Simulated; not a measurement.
# AuDy2Si4Sn6, r2SCAN: a self-consistent calculation at fixed positions

Program: an electronic-structure code (development build), plane waves with its own PAW datasets. The cell is a known structure type with other elements put in, then strained and with its atoms displaced. It was generated, and needn't be a real material.

## Input

Lengths are in Å, energies in eV and positions fractional. Keys for the starting density, mixing and convergence are left out.

```yaml
crystal:
  lattice:
    - [4.497827, -0.000338, 0.000593]
    - [-2.249206, 3.89673, -0.003536]
    - [-2.246639, 1.284059, 17.989638]
  atoms:
    - { symbol: Au, position: [0.018911, 0.009741, 0.999165] }
    - { symbol: Dy, position: [0.396633, 0.600515, 0.30097] }
    - { symbol: Dy, position: [0.499757, 0.393106, 0.708886] }
    - { symbol: Si, position: [0.112728, 0.885319, 0.40738] }
    - { symbol: Si, position: [0.861148, 0.101077, 0.598995] }
    - { symbol: Si, position: [0.775368, 0.362842, 0.196425] }
    - { symbol: Si, position: [0.244989, 0.691839, 0.801667] }
    - { symbol: Sn, position: [0.767718, 0.322729, 0.043263] }
    - { symbol: Sn, position: [0.292729, 0.69112, 0.944898] }
    - { symbol: Sn, position: [0.137582, 0.982376, 0.153669] }
    - { symbol: Sn, position: [0.937038, 0.044002, 0.842193] }
    - { symbol: Sn, position: [0.800062, 0.174927, 0.435841] }
    - { symbol: Sn, position: [0.224085, 0.820697, 0.548814] }
kpoints:
  mp_grid: { grid: [5, 5, 1], shift: [0.0, 0.0, 0.5] }
magnetization:
  spin_polarized: false
scf:
  occupations: { method: fermi_dirac, width: 0.0158 }
  lower_state_search: standard
hamiltonian:
  pseudopotentials: { kind: paw }
  xc: r2scan
basis:
  ecutwfc: 500
```

## Result

- Free energy: -73176.2498 eV per cell, -5628.9423 eV per atom (its zero depends on the PAW datasets)
- Energy extrapolated to zero smearing: -73176.2299 eV per cell
- Valence electrons: 159
- k-points at the start of the run: 13
- Spin: not polarised

Electrons near each atom are the smooth valence density's integral over a sphere (radii in Å: Au 1.40, Dy 1.40, Si 1.40, Sn 1.40). The spheres may overlap, only waves up to 11 Å⁻¹ are summed, and the values aren't ionic charges.

| Atom | Electrons |
|---|---|
| Au 1 | 18.23 |
| Dy 2 | 17.77 |
| Dy 3 | 17.78 |
| Si 4 | 3.43 |
| Si 5 | 3.20 |
| Si 6 | 3.33 |
| Si 7 | 3.42 |
| Sn 8 | 12.47 |
| Sn 9 | 12.46 |
| Sn 10 | 12.35 |
| Sn 11 | 12.36 |
| Sn 12 | 12.37 |
| Sn 13 | 12.33 |

Long-wave Fourier components of the smooth valence density, as its integral over the cell times exp(-iG·r), in electrons:

| h k l | d, Å | Re | Im |
|---|---|---|---|
| 0 0 1 | 17.991 | 19.4 | 0.52 |
| 0 0 2 | 8.995 | 14.6 | 5.17 |
| 0 0 3 | 5.997 | 18.9 | -3.37 |
| 0 0 4 | 4.498 | 20.3 | -0.10 |
| 0 1 0 | 3.887 | 11.7 | -2.00 |
| 1 -1 -1 | 3.885 | 5.30 | -12.1 |
| 1 0 0 | 3.885 | 9.23 | -14.2 |
| 1 -1 0 | 3.856 | 7.86 | 5.70 |
| 1 0 -1 | 3.856 | 25.3 | 2.89 |
| 0 1 1 | 3.856 | 19.6 | -2.19 |
| 0 1 -1 | 3.745 | 5.73 | -2.59 |
| 1 0 1 | 3.742 | 18.6 | -2.88 |
| 1 -1 -2 | 3.742 | 10.3 | -0.03 |
| 1 -1 1 | 3.666 | 21.4 | 5.83 |

This state isn't known to be the ground state.
